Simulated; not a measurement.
# SbNiTb, PBE: a self-consistent calculation at fixed positions

Program: an electronic-structure code (development build), plane waves with its own PAW datasets. The cell matches entry 1537829 of the Crystallography Open Database, at 0.983 times its volume per atom.

## Input

Lengths are in Å, energies in eV and positions fractional. Keys for the starting density, mixing and convergence are left out.

```yaml
crystal:
  lattice:
    - [0.0, 3.145813, 3.145813]
    - [3.145813, 0.0, 3.145813]
    - [3.145813, 3.145813, 0.0]
  atoms:
    - { symbol: Sb, position: [0.0, 0.0, 0.0] }
    - { symbol: Ni, position: [0.25, 0.25, 0.25] }
    - { symbol: Tb, position: [0.5, 0.5, 0.5] }
kpoints:
  mp_grid: { grid: [5, 5, 5], shift: [0.0, 0.0, 0.0] }
magnetization:
  spin_polarized: false
scf:
  occupations: { method: cold, width: 0.0495 }
  lower_state_search: "off"
hamiltonian:
  pseudopotentials: { kind: paw }
  xc: pbe
basis:
  ecutwfc: 420
```

## Result

- Free energy: -22264.6920 eV per cell, -7421.5640 eV per atom (its zero depends on the PAW datasets)
- Energy extrapolated to zero smearing: -22264.7008 eV per cell
- Valence electrons: 52
- k-points at the start of the run: 10
- Spin: not polarised

Electrons near each atom are the smooth valence density's integral over a sphere (radii in Å: Sb 1.40, Ni 1.38, Tb 1.40). The spheres may overlap, only waves up to 11 Å⁻¹ are summed, and the values aren't ionic charges.

| Atom | Electrons |
|---|---|
| Sb 1 | 13.29 |
| Ni 2 | 17.81 |
| Tb 3 | 17.04 |

Long-wave Fourier components of the smooth valence density, as its integral over the cell times exp(-iG·r), in electrons:

| h k l | d, Å | Re | Im |
|---|---|---|---|
| 0 0 1 | 3.632 | -3.01 | -14.8 |
| 0 1 0 | 3.632 | -3.01 | -14.8 |
| 1 0 0 | 3.632 | -3.01 | -14.8 |
| 1 1 1 | 3.632 | -3.01 | 14.8 |
| 0 1 1 | 3.146 | 7.34 | 0.00 |
| 1 0 1 | 3.146 | 7.34 | 0.00 |
| 1 1 0 | 3.146 | 7.34 | 0.00 |
| 0 1 -1 | 2.224 | 26.7 | 0.00 |
| 1 0 -1 | 2.224 | 26.7 | 0.00 |
| 1 1 2 | 2.224 | 26.7 | 0.00 |
| 1 2 1 | 2.224 | 26.7 | 0.00 |
| 1 -1 0 | 2.224 | 26.7 | 0.00 |
| 2 1 1 | 2.224 | 26.7 | 0.00 |
| 0 1 2 | 1.897 | -1.70 | 9.93 |

A later search on this cell and these settings reached a state 15 meV per atom lower, so the state above isn't the ground state.
